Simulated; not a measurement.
# Ta2Al2O8, r2SCAN: a self-consistent calculation at fixed positions

Program: an electronic-structure code (development build), plane waves with its own PAW datasets. The cell is disordered. It was generated, and needn't be a real material.

## Input

Lengths are in Å, energies in eV and positions fractional. Keys for the starting density, mixing and convergence are left out.

```yaml
crystal:
  lattice:
    - [5.703287, 1.347538, -0.124166]
    - [-0.26522, 4.71743, 0.206207]
    - [0.241201, 0.662339, 5.690394]
  atoms:
    - { symbol: Ta, position: [0.820297, 0.579494, 0.138122] }
    - { symbol: Ta, position: [0.498077, 0.193755, 0.90245] }
    - { symbol: Al, position: [0.19888, 0.250767, 0.452972] }
    - { symbol: Al, position: [0.301316, 0.691241, 0.150691] }
    - { symbol: O, position: [0.467945, 0.779334, 0.471415] }
    - { symbol: O, position: [0.968531, 0.327409, 0.776397] }
    - { symbol: O, position: [0.993426, 0.055387, 0.06986] }
    - { symbol: O, position: [0.717917, 0.49627, 0.583522] }
    - { symbol: O, position: [0.161881, 0.951534, 0.793439] }
    - { symbol: O, position: [0.5853, 0.21894, 0.388799] }
    - { symbol: O, position: [0.027539, 0.820744, 0.424342] }
    - { symbol: O, position: [0.235899, 0.616712, 0.651893] }
kpoints:
  mp_grid: { grid: [3, 4, 3], shift: [0.0, 0.5, 0.5] }
magnetization:
  spin_polarized: false
scf:
  occupations: { method: cold, width: 0.0176 }
  lower_state_search: "off"
hamiltonian:
  pseudopotentials: { kind: paw }
  xc: r2scan
basis:
  ecutwfc: 500
```

## Result

- Free energy: -25489.7955 eV per cell, -2124.1496 eV per atom (its zero depends on the PAW datasets)
- Energy extrapolated to zero smearing: -25489.7953 eV per cell
- Valence electrons: 80
- k-points at the start of the run: 18
- Spin: not polarised

Electrons near each atom are the smooth valence density's integral over a sphere (radii in Å: Ta 1.40, Al 1.40, O 0.95). The spheres may overlap, only waves up to 11 Å⁻¹ are summed, and the values aren't ionic charges.

| Atom | Electrons |
|---|---|
| Ta 1 | 10.53 |
| Ta 2 | 10.54 |
| Al 3 | 1.81 |
| Al 4 | 2.01 |
| O 5 | 5.38 |
| O 6 | 5.41 |
| O 7 | 5.43 |
| O 8 | 5.33 |
| O 9 | 5.44 |
| O 10 | 5.40 |
| O 11 | 5.41 |
| O 12 | 5.39 |

Long-wave Fourier components of the smooth valence density, as the integral over the cell of the density times exp(-iG·r), in electrons:

| h k l | d, Å | Re | Im |
|---|---|---|---|
| 1 0 0 | 5.771 | 2.48 | 3.19 |
| 0 0 1 | 5.662 | -0.70 | 4.53 |
| 0 1 0 | 4.604 | -2.82 | -0.94 |
| 1 0 1 | 4.083 | 15.8 | 1.83 |
| 1 0 -1 | 4.002 | -5.43 | 3.47 |
| 1 1 0 | 3.938 | 6.32 | -3.84 |
| 0 1 1 | 3.869 | 12.3 | -10.5 |
| 1 1 1 | 3.473 | -3.78 | 2.97 |
| 1 -1 0 | 3.335 | -5.43 | -17.2 |
| 0 1 -1 | 3.335 | -0.82 | -10.3 |
| 1 1 -1 | 3.037 | -8.86 | -3.74 |
| 1 -1 -1 | 3.005 | 8.74 | 1.48 |
| 2 0 0 | 2.886 | 10.2 | -2.95 |
| 0 0 2 | 2.831 | 4.15 | 1.29 |

This state isn't known to be the ground state.
